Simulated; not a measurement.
# Al4Li9, PBE: a self-consistent calculation at fixed positions

Program: an electronic-structure code (development build), plane waves with its own PAW datasets. The cell is disordered. It was generated, and needn't be a real material.

## Input

Lengths are in Å, energies in eV and positions fractional. Keys for the starting density, mixing and convergence are left out.

```yaml
crystal:
  lattice:
    - [5.653086, 0.704817, 0.553284]
    - [0.138994, 6.826392, -0.259987]
    - [-0.239291, -0.175558, 6.300965]
  atoms:
    - { symbol: Al, position: [0.176834, 0.285384, 0.444179] }
    - { symbol: Al, position: [0.154644, 0.574143, 0.203423] }
    - { symbol: Al, position: [0.507377, 0.715337, 0.93218] }
    - { symbol: Al, position: [0.720565, 0.498998, 0.198756] }
    - { symbol: Li, position: [0.069365, 0.443381, 0.827451] }
    - { symbol: Li, position: [0.055531, 0.838965, 0.885744] }
    - { symbol: Li, position: [0.819368, 0.66793, 0.564521] }
    - { symbol: Li, position: [0.396495, 0.229756, 0.037996] }
    - { symbol: Li, position: [0.354141, 0.628927, 0.559258] }
    - { symbol: Li, position: [0.825181, 0.111942, 0.171633] }
    - { symbol: Li, position: [0.260448, 0.931353, 0.254642] }
    - { symbol: Li, position: [0.412636, 0.00957, 0.662201] }
    - { symbol: Li, position: [0.870116, 0.056088, 0.582392] }
kpoints:
  mp_grid: { grid: [3, 3, 3], shift: [0.5, 0.5, 0.5] }
magnetization:
  spin_polarized: false
scf:
  occupations: { method: fermi_dirac }
  lower_state_search: "off"
hamiltonian:
  pseudopotentials: { kind: paw }
  xc: pbe
basis:
  ecutwfc: 420
```

## Result

- Free energy: -3990.5529 eV per cell, -306.9656 eV per atom (its zero depends on the PAW datasets)
- Energy extrapolated to zero smearing: -3990.4628 eV per cell
- Valence electrons: 39
- k-points at the start of the run: 14
- Spin: not polarised

Electrons near each atom are the smooth valence density's integral over a sphere (radii in Å: Al 1.40, Li 1.40). The spheres may overlap, only waves up to 11 Å⁻¹ are summed, and the values aren't ionic charges.

| Atom | Electrons |
|---|---|
| Al 1 | 1.99 |
| Al 2 | 2.10 |
| Al 3 | 1.94 |
| Al 4 | 1.96 |
| Li 5 | 2.73 |
| Li 6 | 2.69 |
| Li 7 | 2.70 |
| Li 8 | 2.64 |
| Li 9 | 2.79 |
| Li 10 | 2.56 |
| Li 11 | 2.81 |
| Li 12 | 2.65 |
| Li 13 | 2.55 |

Long-wave Fourier components of the smooth valence density, as its integral over the cell times exp(-iG·r), in electrons:

| h k l | d, Å | Re | Im |
|---|---|---|---|
| 0 1 0 | 6.747 | 0.37 | 2.25 |
| 0 0 1 | 6.280 | -0.37 | 0.02 |
| 1 0 0 | 5.655 | 2.35 | -4.36 |
| 0 1 -1 | 4.780 | 2.41 | -1.44 |
| 1 1 0 | 4.678 | -0.29 | 0.02 |
| 0 1 1 | 4.434 | -3.19 | -1.83 |
| 1 0 1 | 4.347 | -0.07 | -0.46 |
| 1 0 -1 | 4.072 | -0.51 | -1.64 |
| 1 -1 0 | 4.057 | -1.15 | 0.18 |
| 1 1 1 | 3.756 | -0.94 | -1.26 |
| 1 1 -1 | 3.748 | 1.30 | 4.95 |
| 1 -1 1 | 3.561 | -1.97 | -2.87 |
| 0 2 0 | 3.373 | 2.40 | -3.55 |
| 1 -1 -1 | 3.273 | 0.22 | -2.47 |

This state isn't known to be the ground state.
